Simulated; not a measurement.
# NbRu, a composed functional: a self-consistent calculation at fixed positions

Program: an electronic-structure code (development build), plane waves with its own PAW datasets. The cell matches entry 1538200 of the Crystallography Open Database, at 1.019 times its volume per atom.

## Input

Lengths are in Å, energies in eV and positions fractional. Keys for the starting density, mixing and convergence are left out.

```yaml
crystal:
  lattice:
    - [3.01872694, 0.0, 0.0]
    - [0.0, 3.01872694, 0.0]
    - [0.0, 0.0, 3.40109901]
  atoms:
    - { symbol: Nb, position: [0.0, 0.0, 0.0], spin: 1.0 }
    - { symbol: Ru, position: [0.5, 0.5, 0.5], spin: 2.0 }
kpoints:
  mp_grid: { grid: [4, 4, 3], shift: [0, 0, 0] }
magnetization:
  spin_polarized: true
scf:
  occupations: { method: gaussian, width: 0.2944 }
hamiltonian:
  pseudopotentials: { kind: paw }
  xc:
    exchange: pbe
    correlation: pbe
    exx: { coeff: 0.188, omega: 0.213 }
basis:
  ecutwfc: 420
```

## Result

The hybrid ran on the mesh above. Its free energy and density were then corrected to a 6×6×5 mesh, by adding the change that a PBE run showed between the two meshes.

- Free energy: -10434.2832 eV per cell, -5217.1416 eV per atom (its zero depends on the PAW datasets)
- Valence electrons: 29
- k-points at the start of the run: 12
- Spin: collinear, with every site's spin moment under 0.01 μB

Electrons near each atom are the smooth valence density's integral over a sphere (radii in Å: Nb 1.40, Ru 1.40). The spheres may overlap, only waves up to 11 Å⁻¹ are summed, and the values aren't ionic charges.

| Atom | Electrons |
|---|---|
| Nb 1 | 11.48 |
| Ru 2 | 15.41 |

Long-wave Fourier components of the smooth valence density, as its integral over the cell times exp(-iG·r), in electrons:

| h k l | d, Å | Re | Im |
|---|---|---|---|
| 0 0 1 | 3.401 | -3.06 | 0.00 |
| 0 1 0 | 3.019 | -2.94 | 0.00 |
| 1 0 0 | 3.019 | -2.94 | 0.00 |
| 0 1 1 | 2.258 | 11.4 | 0.00 |
| 0 1 -1 | 2.258 | 11.4 | 0.00 |
| 1 0 1 | 2.258 | 11.4 | 0.00 |
| 1 0 -1 | 2.258 | 11.4 | 0.00 |
| 1 1 0 | 2.135 | 10.5 | 0.00 |
| 1 -1 0 | 2.135 | 10.5 | 0.00 |
| 1 1 1 | 1.808 | -1.76 | 0.00 |
| 1 1 -1 | 1.808 | -1.76 | 0.00 |
| 1 -1 1 | 1.808 | -1.76 | 0.00 |
| 1 -1 -1 | 1.808 | -1.76 | 0.00 |
| 0 0 2 | 1.700 | 6.70 | 0.00 |

This state isn't known to be the ground state.
